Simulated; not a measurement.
# Ni2O2, PBEsol: a self-consistent calculation at fixed positions

Program: an electronic-structure code (development build), plane waves with its own PAW datasets. The cell is strained, with displaced atoms. It was generated, and needn't be a real material.

## Input

Lengths are in Å, energies in eV and positions fractional. Keys for the starting density, mixing and convergence are left out.

```yaml
crystal:
  lattice:
    - [1.499592, 0.705763, 2.400712]
    - [-1.522663, 0.817459, 2.375303]
    - [-1.3292, -4.1337, 2.510426]
  atoms:
    - { symbol: Ni, position: [0.918729, 0.04716, 0.95671] }
    - { symbol: Ni, position: [0.544462, 0.010598, 0.467646] }
    - { symbol: O, position: [0.660435, 0.533625, 0.258759] }
    - { symbol: O, position: [0.243871, 0.488598, 0.753379] }
kpoints:
  mp_grid: { grid: [7, 7, 4], shift: [0.0, 0.0, 0.0] }
magnetization:
  spin_polarized: true
  magnetic_field: -256.61
scf:
  occupations: { method: gaussian, width: 0.0113 }
hamiltonian:
  pseudopotentials: { kind: paw }
  xc: pbesol
basis:
  ecutwfc: 420
```

## Result

- Free energy: -12728.2635 eV per cell, -3182.0659 eV per atom (its zero depends on the PAW datasets)
- Energy extrapolated to zero smearing: -12728.2635 eV per cell
- Valence electrons: 48
- k-points at the start of the run: 99
- Spin: collinear
- Total spin moment of the cell: about 0.0 μB

Electrons near each atom are the smooth valence density's integral over a sphere (radii in Å: Ni 1.38, O 0.95). The spheres may overlap, only waves up to 11 Å⁻¹ are summed, and the values aren't ionic charges. The spin moments are the program's own, from other spheres that don't overlap.

| Atom | Electrons | Spin moment, μB |
|---|---|---|
| Ni 1 | 17.92 | -1.21 |
| Ni 2 | 18.29 | 1.12 |
| O 3 | 5.72 | 0.07 |
| O 4 | 5.67 | -0.07 |

Long-wave Fourier components of the smooth valence density, as its integral over the cell times exp(-iG·r), in electrons:

| h k l | d, Å | Re | Im |
|---|---|---|---|
| 0 0 1 | 4.748 | -0.44 | 1.05 |
| 1 0 0 | 2.572 | -3.01 | 8.94 |
| 0 1 1 | 2.540 | 1.33 | -2.11 |
| 0 1 0 | 2.467 | 16.3 | -3.86 |
| 1 1 0 | 2.438 | 1.32 | 6.88 |
| 1 1 1 | 2.408 | 15.2 | 2.48 |
| 0 0 2 | 2.374 | 13.8 | 11.4 |
| 1 0 -1 | 2.344 | 15.3 | -4.99 |
| 1 0 1 | 2.187 | 25.4 | 8.76 |
| 0 1 2 | 2.065 | 26.6 | 5.36 |
| 1 1 -1 | 1.989 | 25.0 | -4.53 |
| 0 1 -1 | 1.952 | -2.00 | -2.79 |
| 1 1 2 | 1.941 | -3.31 | 6.38 |
| 1 0 -2 | 1.821 | 3.64 | 6.36 |

This state isn't known to be the ground state.
